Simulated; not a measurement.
# P4Ag2Y2, HSE06: a self-consistent calculation at fixed positions

Program: an electronic-structure code (development build), plane waves with its own PAW datasets. The cell is a known structure type with other elements put in, then strained and with its atoms displaced. It was generated, and needn't be a real material.

## Input

Lengths are in Å, energies in eV and positions fractional. Keys for the starting density, mixing and convergence are left out.

```yaml
crystal:
  lattice:
    - [2.675845, 2.695786, 0.008125]
    - [2.704371, -2.724007, -0.007173]
    - [-0.001745, -0.027734, -9.906088]
  atoms:
    - { symbol: P, position: [0.252995, 0.2673, 0.007572] }
    - { symbol: P, position: [0.708813, 0.656527, 0.014248] }
    - { symbol: Ag, position: [0.260816, 0.143479, 0.488859] }
    - { symbol: Ag, position: [0.728047, 0.737327, 0.4865] }
    - { symbol: "Y", position: [0.262324, 0.737663, 0.759274] }
    - { symbol: "Y", position: [0.689436, 0.264712, 0.252266] }
    - { symbol: P, position: [0.306067, 0.676706, 0.354899] }
    - { symbol: P, position: [0.755727, 0.193348, 0.652] }
kpoints:
  mp_grid: { grid: [3, 3, 1], shift: [0, 0, 0] }
magnetization:
  spin_polarized: false
scf:
  occupations: { method: fermi_dirac, width: 0.1186 }
hamiltonian:
  pseudopotentials: { kind: paw }
  xc: hse06
basis:
  ecutwfc: 420
```

## Result

The hybrid ran on the mesh above. Its free energy and density were then corrected to a 5×5×2 mesh, by adding the change that a PBE run showed between the two meshes.

- Free energy: -25916.9419 eV per cell, -3239.6177 eV per atom (its zero depends on the PAW datasets)
- Valence electrons: 80
- k-points at the start of the run: 5
- Spin: not polarised

Electrons near each atom are the smooth valence density's integral over a sphere (radii in Å: P 1.39, Ag 1.40, Y 1.40). The spheres may overlap, only waves up to 11 Å⁻¹ are summed, and the values aren't ionic charges.

| Atom | Electrons |
|---|---|
| P 1 | 4.45 |
| P 2 | 4.46 |
| Ag 3 | 18.85 |
| Ag 4 | 18.95 |
| Y 5 | 8.81 |
| Y 6 | 9.07 |
| P 7 | 5.64 |
| P 8 | 4.88 |

Long-wave Fourier components of the smooth valence density, as its integral over the cell times exp(-iG·r), in electrons:

| h k l | d, Å | Re | Im |
|---|---|---|---|
| 0 0 1 | 9.906 | -32.2 | -3.35 |
| 0 0 2 | 4.953 | 20.6 | 5.29 |
| 0 1 0 | 3.838 | 4.74 | 2.52 |
| 1 0 0 | 3.798 | -7.63 | -0.42 |
| 0 1 1 | 3.583 | -17.3 | -1.50 |
| 0 1 -1 | 3.575 | -0.86 | -4.36 |
| 1 0 -1 | 3.551 | -5.56 | -3.36 |
| 1 0 1 | 3.542 | 11.0 | 2.53 |
| 0 0 3 | 3.302 | -18.7 | -7.24 |
| 0 1 2 | 3.039 | 2.28 | 2.13 |
| 0 1 -2 | 3.029 | 10.9 | 2.93 |
| 1 0 -2 | 3.020 | -4.17 | 1.05 |
| 1 0 2 | 3.008 | 3.07 | -1.29 |
| 1 -1 0 | 2.710 | 12.2 | -7.27 |

This state isn't known to be the ground state.
